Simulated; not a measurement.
# Pd2Si2Th, PBE: a self-consistent calculation at fixed positions

Program: an electronic-structure code (development build), plane waves with its own PAW datasets. The cell matches entry 1539346 of the Crystallography Open Database, at 1.013 times its volume per atom.

## Input

Lengths are in Å, energies in eV and positions fractional. Keys for the starting density, mixing and convergence are left out.

```yaml
crystal:
  lattice:
    - [0.0, 4.205082, 0.0]
    - [4.205082, 0.0, 0.0]
    - [2.102541, 2.102541, -4.98142]
  atoms:
    - { symbol: Pd, position: [0.75, 0.25, 0.5] }
    - { symbol: Pd, position: [0.25, 0.75, 0.5] }
    - { symbol: Si, position: [0.375, 0.375, 0.25] }
    - { symbol: Si, position: [0.625, 0.625, 0.75] }
    - { symbol: Th, position: [0.0, 0.0, 0.0] }
kpoints:
  mp_grid: { grid: [5, 5, 4], shift: [0.0, 0.0, 0.5] }
magnetization:
  spin_polarized: false
scf:
  occupations: { method: fermi_dirac }
  lower_state_search: "off"
hamiltonian:
  pseudopotentials: { kind: paw }
  xc: pbe
basis:
  ecutwfc: 420
```

## Result

- Free energy: -28455.6141 eV per cell, -5691.1228 eV per atom (its zero depends on the PAW datasets)
- Energy extrapolated to zero smearing: -28455.5692 eV per cell
- Valence electrons: 56
- k-points at the start of the run: 30
- Spin: not polarised

Electrons near each atom are the smooth valence density's integral over a sphere (radii in Å: Pd 1.40, Si 1.40, Th 1.40). The spheres may overlap, only waves up to 11 Å⁻¹ are summed, and the values aren't ionic charges.

| Atom | Electrons |
|---|---|
| Pd 1 | 17.62 |
| Pd 2 | 17.62 |
| Si 3 | 3.71 |
| Si 4 | 3.71 |
| Th 5 | 8.50 |

Long-wave Fourier components of the smooth valence density, as its integral over the cell times exp(-iG·r), in electrons:

| h k l | d, Å | Re | Im |
|---|---|---|---|
| 0 0 1 | 4.981 | -22.7 | 0.00 |
| 0 1 0 | 3.874 | 3.13 | 0.00 |
| 0 1 1 | 3.874 | 3.13 | 0.00 |
| 1 0 0 | 3.874 | 3.13 | 0.00 |
| 1 0 1 | 3.874 | 3.13 | 0.00 |
| 1 1 1 | 2.973 | -17.4 | 0.00 |
| 1 -1 0 | 2.973 | -17.4 | 0.00 |
| 0 1 2 | 2.606 | 3.59 | 0.00 |
| 0 1 -1 | 2.606 | 3.60 | 0.00 |
| 1 0 2 | 2.606 | 3.59 | 0.00 |
| 1 0 -1 | 2.606 | 3.60 | 0.00 |
| 1 1 0 | 2.553 | 22.6 | 0.00 |
| 1 1 2 | 2.553 | 22.6 | 0.00 |
| 1 -1 1 | 2.553 | 22.6 | 0.00 |

This state isn't known to be the ground state.
